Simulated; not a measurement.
# Pb2Sb2F2, a composed functional: a self-consistent calculation at fixed positions

Program: an electronic-structure code (development build), plane waves with its own PAW datasets. The cell is a known structure type with other elements put in, at an estimated volume. It was generated, and needn't be a real material.

## Input

Lengths are in Å, energies in eV and positions fractional. Keys for the starting density, mixing and convergence are left out.

```yaml
crystal:
  lattice:
    - [4.117692, 0.0, 0.0]
    - [0.0, 4.117692, 0.0]
    - [0.0, 0.0, 7.476861]
  atoms:
    - { symbol: Pb, position: [0.0, 0.5, 0.195] }
    - { symbol: Pb, position: [0.5, 0.0, 0.805] }
    - { symbol: Sb, position: [0.0, 0.5, 0.65] }
    - { symbol: Sb, position: [0.5, 0.0, 0.35] }
    - { symbol: F, position: [0.5, 0.5, 0.0] }
    - { symbol: F, position: [0.0, 0.0, 0.0] }
kpoints:
  mp_grid: { grid: [3, 3, 2], shift: [0, 0, 0] }
magnetization:
  spin_polarized: false
scf:
  occupations: { method: fermi_dirac }
hamiltonian:
  pseudopotentials: { kind: paw }
  xc: { preset: r2scan0, exx: 0.13 }
basis:
  ecutwfc: 500
```

## Result

The hybrid ran on the mesh above. Its free energy and density were then corrected to a 5×5×3 mesh, by adding the change that an r2SCAN run showed between the two meshes.

- Free energy: -38455.2496 eV per cell, -6409.2083 eV per atom (its zero depends on the PAW datasets)
- Valence electrons: 72
- k-points at the start of the run: 6
- Spin: not polarised

Electrons near each atom are the smooth valence density's integral over a sphere (radii in Å: Pb 1.40, Sb 1.40, F 0.96). The spheres may overlap, only waves up to 11 Å⁻¹ are summed, and the values aren't ionic charges.

| Atom | Electrons |
|---|---|
| Pb 1 | 11.90 |
| Pb 2 | 11.90 |
| Sb 3 | 12.99 |
| Sb 4 | 12.99 |
| F 5 | 6.73 |
| F 6 | 6.73 |

Long-wave Fourier components of the smooth valence density, as its integral over the cell times exp(-iG·r), in electrons:

| h k l | d, Å | Re | Im |
|---|---|---|---|
| 0 0 1 | 7.477 | 5.95 | 0.00 |
| 0 0 2 | 3.738 | -8.29 | 0.00 |
| 0 1 1 | 3.607 | 0.00 | 0.16 |
| 0 1 -1 | 3.607 | 0.00 | -0.16 |
| 1 0 1 | 3.607 | 0.00 | -0.16 |
| 1 0 -1 | 3.607 | 0.00 | 0.16 |
| 1 1 0 | 2.912 | -20.7 | 0.00 |
| 1 -1 0 | 2.912 | -20.7 | 0.00 |
| 0 1 2 | 2.768 | 0.00 | 24.4 |
| 0 1 -2 | 2.768 | 0.00 | -24.4 |
| 1 0 2 | 2.768 | 0.00 | -24.4 |
| 1 0 -2 | 2.768 | 0.00 | 24.4 |
| 1 1 1 | 2.713 | 15.4 | 0.00 |
| 1 1 -1 | 2.713 | 15.4 | 0.00 |

This state isn't known to be the ground state.
